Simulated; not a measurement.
# Cs2Ni2Br6, r2SCAN with spin-orbit coupling: a self-consistent calculation at fixed positions

Program: an electronic-structure code (development build), plane waves with its own PAW datasets. The cell matches entry 1562944 of the Crystallography Open Database, at 0.982 times its volume per atom.

## Input

Lengths are in Å, energies in eV and positions fractional. Keys for the starting density, mixing and convergence are left out.

```yaml
crystal:
  lattice:
    - [7.384976, 0.0, 0.0]
    - [-3.692488, 6.395579, 0.0]
    - [0.0, 0.0, 6.16372]
  atoms:
    - { symbol: Cs, position: [0.3333, 0.6667, 0.75] }
    - { symbol: Cs, position: [0.6666, 0.3333, 0.25] }
    - { symbol: Ni, position: [0.0, 0.0, 0.0] }
    - { symbol: Ni, position: [0.0, 0.0, 0.5] }
    - { symbol: Br, position: [0.15752, 0.31504, 0.25] }
    - { symbol: Br, position: [0.84248, 0.15752, 0.75] }
    - { symbol: Br, position: [0.68496, 0.84248, 0.25] }
    - { symbol: Br, position: [0.84248, 0.68496, 0.75] }
    - { symbol: Br, position: [0.15752, 0.84248, 0.25] }
    - { symbol: Br, position: [0.31504, 0.15752, 0.75] }
kpoints:
  mp_grid: { grid: [3, 3, 3], shift: [0.0, 0.0, 0.0] }
magnetization:
  noncollinear: true
  spin_orbit: true
scf:
  occupations: { method: gaussian, width: 0.0624 }
hamiltonian:
  pseudopotentials: { kind: paw_fr }
  xc: r2scan
basis:
  ecutwfc: 500
```

## Result

- Free energy: -39780.5757 eV per cell, -3978.0576 eV per atom (its zero depends on the PAW datasets)
- Energy extrapolated to zero smearing: -39780.5551 eV per cell
- Valence electrons: 96
- k-points at the start of the run: 8
- Spin: spinor wavefunctions, with every site's spin moment under 0.01 μB

Electrons near each atom are the smooth valence density's integral over a sphere (radii in Å: Cs 1.40, Ni 1.38, Br 1.40). The spheres may overlap, only waves up to 11 Å⁻¹ are summed, and the values aren't ionic charges.

| Atom | Electrons |
|---|---|
| Cs 1 | 6.66 |
| Cs 2 | 6.66 |
| Ni 3 | 17.33 |
| Ni 4 | 17.33 |
| Br 5 | 6.14 |
| Br 6 | 6.14 |
| Br 7 | 6.14 |
| Br 8 | 6.14 |
| Br 9 | 6.14 |
| Br 10 | 6.14 |

Long-wave Fourier components of the smooth valence density, as its integral over the cell times exp(-iG·r), in electrons:

| h k l | d, Å | Re | Im |
|---|---|---|---|
| 0 1 0 | 6.396 | 34.7 | 0.00 |
| 1 0 0 | 6.396 | 34.7 | 0.00 |
| 1 -1 0 | 6.396 | 34.7 | 0.00 |
| 0 1 1 | 4.438 | -1.93 | 0.00 |
| 0 1 -1 | 4.438 | 1.93 | 0.00 |
| 1 0 1 | 4.438 | 1.93 | 0.00 |
| 1 0 -1 | 4.438 | -1.93 | 0.00 |
| 1 -1 1 | 4.438 | -1.93 | 0.00 |
| 1 -1 -1 | 4.438 | 1.93 | 0.00 |
| 1 1 0 | 3.692 | 30.0 | 0.00 |
| 1 -2 0 | 3.692 | 30.0 | 0.00 |
| 2 -1 0 | 3.692 | 30.0 | 0.01 |
| 0 2 0 | 3.198 | 15.0 | 0.00 |
| 2 0 0 | 3.198 | 15.0 | 0.00 |

A later search on this cell and these settings reached a state 241 meV per atom lower, so the state above isn't the ground state.
